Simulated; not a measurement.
# RbF3V, PBE +U: a self-consistent calculation at fixed positions

Program: an electronic-structure code (development build), plane waves with its own PAW datasets. The cell is strained, with displaced atoms. It was generated, and needn't be a real material.

## Input

Lengths are in Å, energies in eV and positions fractional. Keys for the starting density, mixing and convergence are left out.

```yaml
crystal:
  lattice:
    - [4.212657, -0.022444, 0.012659]
    - [-0.022444, 4.082986, -0.056954]
    - [0.012659, -0.056954, 4.146227]
  atoms:
    - { symbol: Rb, position: [0.946926, 0.990729, 0.005575] }
    - { symbol: F, position: [0.527586, 0.467929, 0.954848] }
    - { symbol: F, position: [0.956153, 0.482848, 0.542161] }
    - { symbol: F, position: [0.513589, 0.991479, 0.484931] }
    - { symbol: V, position: [0.501669, 0.459976, 0.509366] }
kpoints:
  mp_grid: { grid: [4, 5, 4], shift: [0.0, 0.0, 0.0] }
magnetization:
  spin_polarized: true
scf:
  occupations: { method: tetrahedron }
hamiltonian:
  pseudopotentials: { kind: paw }
  xc: pbe
  hubbard:
    projectors: all-electron-ortho-atomic
    sites: [{ species: V, l: d, u_eff: 2.73 }]
basis:
  ecutwfc: 420
```

## Result

- Free energy: -8607.9409 eV per cell, -1721.5882 eV per atom (its zero depends on the PAW datasets)
- Valence electrons: 43
- k-points at the start of the run: 42
- Spin: collinear
- Total spin moment of the cell: about 3.0 μB

Electrons near each atom are the smooth valence density's integral over a sphere (radii in Å: Rb 1.40, F 0.96, V 1.40). The spheres may overlap, only waves up to 11 Å⁻¹ are summed, and the values aren't ionic charges. The spin moments are the program's own, from other spheres that don't overlap.

| Atom | Electrons | Spin moment, μB |
|---|---|---|
| Rb 1 | 7.51 | 0.01 |
| F 2 | 6.79 | 0.03 |
| F 3 | 6.76 | 0.02 |
| F 4 | 6.77 | 0.03 |
| V 5 | 12.72 | 2.02 |

Eigenvalues of the Hubbard occupation matrices (spin up; spin down):

- V 5 3d: 0.12 0.13 0.99 0.99 0.99; 0.04 0.04 0.05 0.10 0.11

Long-wave Fourier components of the smooth valence density, as its integral over the cell times exp(-iG·r), in electrons:

| h k l | d, Å | Re | Im |
|---|---|---|---|
| 1 0 0 | 4.212 | -10.9 | 5.36 |
| 0 0 1 | 4.145 | -10.4 | 3.19 |
| 0 1 0 | 4.082 | -9.95 | -3.72 |
| 1 0 1 | 2.963 | 6.78 | 0.00 |
| 0 1 -1 | 2.949 | 6.13 | 5.61 |
| 1 -1 0 | 2.947 | 6.21 | -3.22 |
| 1 0 -1 | 2.946 | 7.87 | 0.48 |
| 1 1 0 | 2.916 | 6.68 | 1.79 |
| 0 1 1 | 2.869 | 7.15 | -2.52 |
| 1 -1 1 | 2.430 | 10.5 | 1.88 |
| 1 1 -1 | 2.403 | 9.04 | 0.16 |
| 1 -1 -1 | 2.375 | 8.46 | 0.28 |
| 1 1 1 | 2.367 | 9.62 | 2.02 |
| 2 0 0 | 2.106 | 19.6 | 1.28 |

This state isn't known to be the ground state.
